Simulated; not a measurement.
# Nd4S8Cu4, PBE: a self-consistent calculation at fixed positions

Program: an electronic-structure code (development build), plane waves with its own PAW datasets. The cell matches entry 7222565 of the Crystallography Open Database, at 1.050 times its volume per atom.

## Input

Lengths are in Å, energies in eV and positions fractional. Keys for the starting density, mixing and convergence are left out.

```yaml
crystal:
  lattice:
    - [6.636138, 0.0, 0.0]
    - [0.0, 7.303401, 0.0]
    - [-1.031731, 0.0, 6.872277]
  atoms:
    - { symbol: Nd, position: [0.8074, 0.05211, 0.19748] }
    - { symbol: Nd, position: [0.1926, 0.55211, 0.30252] }
    - { symbol: Nd, position: [0.1926, 0.94789, 0.80252] }
    - { symbol: Nd, position: [0.8074, 0.44789, 0.69748] }
    - { symbol: S, position: [0.4115, 0.61591, 0.71912] }
    - { symbol: S, position: [0.5885, 0.11591, 0.78088] }
    - { symbol: S, position: [0.5885, 0.38409, 0.28088] }
    - { symbol: S, position: [0.4115, 0.88409, 0.21912] }
    - { symbol: Cu, position: [0.41284, 0.15604, 0.43767] }
    - { symbol: Cu, position: [0.58716, 0.65604, 0.06233] }
    - { symbol: Cu, position: [0.58716, 0.84396, 0.56233] }
    - { symbol: Cu, position: [0.41284, 0.34396, 0.93767] }
    - { symbol: S, position: [0.08125, 0.228, 0.50074] }
    - { symbol: S, position: [0.91875, 0.728, 0.99926] }
    - { symbol: S, position: [0.91875, 0.772, 0.49926] }
    - { symbol: S, position: [0.08125, 0.272, 0.00074] }
kpoints:
  mp_grid: { grid: [3, 3, 3], shift: [0.5, 0.5, 0.0] }
magnetization:
  spin_polarized: false
scf:
  occupations: { method: fermi_dirac }
  lower_state_search: "off"
hamiltonian:
  pseudopotentials: { kind: paw }
  xc: pbe
basis:
  ecutwfc: 420
```

## Result

- Free energy: -63056.4664 eV per cell, -3941.0292 eV per atom (its zero depends on the PAW datasets)
- Energy extrapolated to zero smearing: -63055.1646 eV per cell
- Valence electrons: 180
- k-points at the start of the run: 10
- Spin: not polarised

Electrons near each atom are the smooth valence density's integral over a sphere (radii in Å: Nd 1.40, S 1.32, Cu 1.40). The spheres may overlap, only waves up to 11 Å⁻¹ are summed, and the values aren't ionic charges.

| Atom | Electrons |
|---|---|
| Nd 1 | 11.45 |
| Nd 2 | 11.45 |
| Nd 3 | 11.45 |
| Nd 4 | 11.45 |
| S 5 | 5.37 |
| S 6 | 5.37 |
| S 7 | 5.37 |
| S 8 | 5.37 |
| Cu 9 | 18.52 |
| Cu 10 | 18.52 |
| Cu 11 | 18.52 |
| Cu 12 | 18.52 |
| S 13 | 5.39 |
| S 14 | 5.39 |
| S 15 | 5.39 |
| S 16 | 5.39 |

Long-wave Fourier components of the smooth valence density, as its integral over the cell times exp(-iG·r), in electrons:

| h k l | d, Å | Re | Im |
|---|---|---|---|
| 1 0 0 | 6.563 | -44.0 | 0.00 |
| 0 1 1 | 5.005 | -22.5 | 0.00 |
| 0 1 -1 | 5.005 | -22.5 | 0.00 |
| 1 1 0 | 4.881 | -19.8 | 0.00 |
| 1 -1 0 | 4.881 | 19.8 | 0.00 |
| 1 1 -1 | 4.205 | 11.7 | 0.00 |
| 1 -1 -1 | 4.205 | 11.7 | 0.00 |
| 1 1 1 | 3.787 | 43.3 | 0.00 |
| 1 -1 1 | 3.787 | 43.3 | 0.00 |
| 0 2 0 | 3.652 | -10.4 | 0.00 |
| 0 0 2 | 3.436 | 20.5 | 0.00 |
| 2 0 0 | 3.281 | 17.7 | 0.00 |
| 1 0 -2 | 3.249 | -60.4 | 0.00 |
| 0 2 1 | 3.225 | -26.0 | 0.00 |

This state isn't known to be the ground state.
